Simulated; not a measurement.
# S8Au2Ga2, a composed functional: a self-consistent calculation at fixed positions

Program: an electronic-structure code (development build), plane waves with its own PAW datasets. The cell is a known structure type with other elements put in, at an estimated volume. It was generated, and needn't be a real material.

## Input

Lengths are in Å, energies in eV and positions fractional. Keys for the starting density, mixing and convergence are left out.

```yaml
crystal:
  lattice:
    - [5.940287, 0.0, 0.0]
    - [1.304443, 6.896964, 0.0]
    - [0.341887, 1.630287, 7.957988]
  atoms:
    - { symbol: S, position: [0.4193, 0.2515, 0.3655] }
    - { symbol: S, position: [0.5807, 0.7485, 0.6345] }
    - { symbol: S, position: [0.0459, 0.024, 0.7058] }
    - { symbol: S, position: [0.9541, 0.976, 0.2942] }
    - { symbol: S, position: [0.1641, 0.5255, 0.668] }
    - { symbol: S, position: [0.8359, 0.4745, 0.332] }
    - { symbol: Au, position: [0.0, 0.0, 0.0] }
    - { symbol: Au, position: [0.5, 0.5, 0.5] }
    - { symbol: S, position: [0.7172, 0.2905, 0.985] }
    - { symbol: S, position: [0.2828, 0.7095, 0.015] }
    - { symbol: Ga, position: [0.7331, 0.2487, 0.2456] }
    - { symbol: Ga, position: [0.2669, 0.7513, 0.7544] }
kpoints:
  mp_grid: { grid: [3, 3, 3], shift: [0.5, 0.5, 0.5] }
magnetization:
  spin_polarized: false
scf:
  occupations: { method: fermi_dirac }
  lower_state_search: "off"
hamiltonian:
  pseudopotentials: { kind: paw }
  xc: { exchange: { b88: 0.22, slater: 0.78 }, correlation: lyp }
basis:
  ecutwfc: 420
```

## Result

- Free energy: -40017.4560 eV per cell, -3334.7880 eV per atom (its zero depends on the PAW datasets)
- Energy extrapolated to zero smearing: -40017.2546 eV per cell
- Valence electrons: 112
- k-points at the start of the run: 14
- Spin: not polarised

Electrons near each atom are the smooth valence density's integral over a sphere (radii in Å: S 1.32, Au 1.40, Ga 1.40). The spheres may overlap, only waves up to 11 Å⁻¹ are summed, and the values aren't ionic charges.

| Atom | Electrons |
|---|---|
| S 1 | 5.32 |
| S 2 | 5.32 |
| S 3 | 5.31 |
| S 4 | 5.31 |
| S 5 | 5.33 |
| S 6 | 5.33 |
| Au 7 | 17.97 |
| Au 8 | 17.99 |
| S 9 | 5.32 |
| S 10 | 5.32 |
| Ga 11 | 13.41 |
| Ga 12 | 13.41 |

Long-wave Fourier components of the smooth valence density, as its integral over the cell times exp(-iG·r), in electrons:

| h k l | d, Å | Re | Im |
|---|---|---|---|
| 0 0 1 | 7.958 | -3.93 | 0.00 |
| 0 1 0 | 6.757 | -2.44 | 0.00 |
| 1 0 0 | 5.837 | 1.34 | 0.00 |
| 0 1 1 | 5.752 | 3.33 | 0.00 |
| 1 1 0 | 4.876 | 61.9 | 0.00 |
| 1 0 1 | 4.716 | 55.8 | 0.00 |
| 0 1 -1 | 4.706 | 57.5 | 0.00 |
| 1 0 -1 | 4.697 | 2.82 | 0.00 |
| 1 1 1 | 4.463 | 15.3 | 0.00 |
| 1 -1 0 | 4.067 | 7.41 | 0.00 |
| 0 0 2 | 3.979 | 3.96 | 0.00 |
| 1 1 -1 | 3.907 | 5.32 | 0.00 |
| 1 -1 -1 | 3.808 | 1.15 | 0.00 |
| 0 1 2 | 3.776 | 3.30 | 0.00 |

This state isn't known to be the ground state.
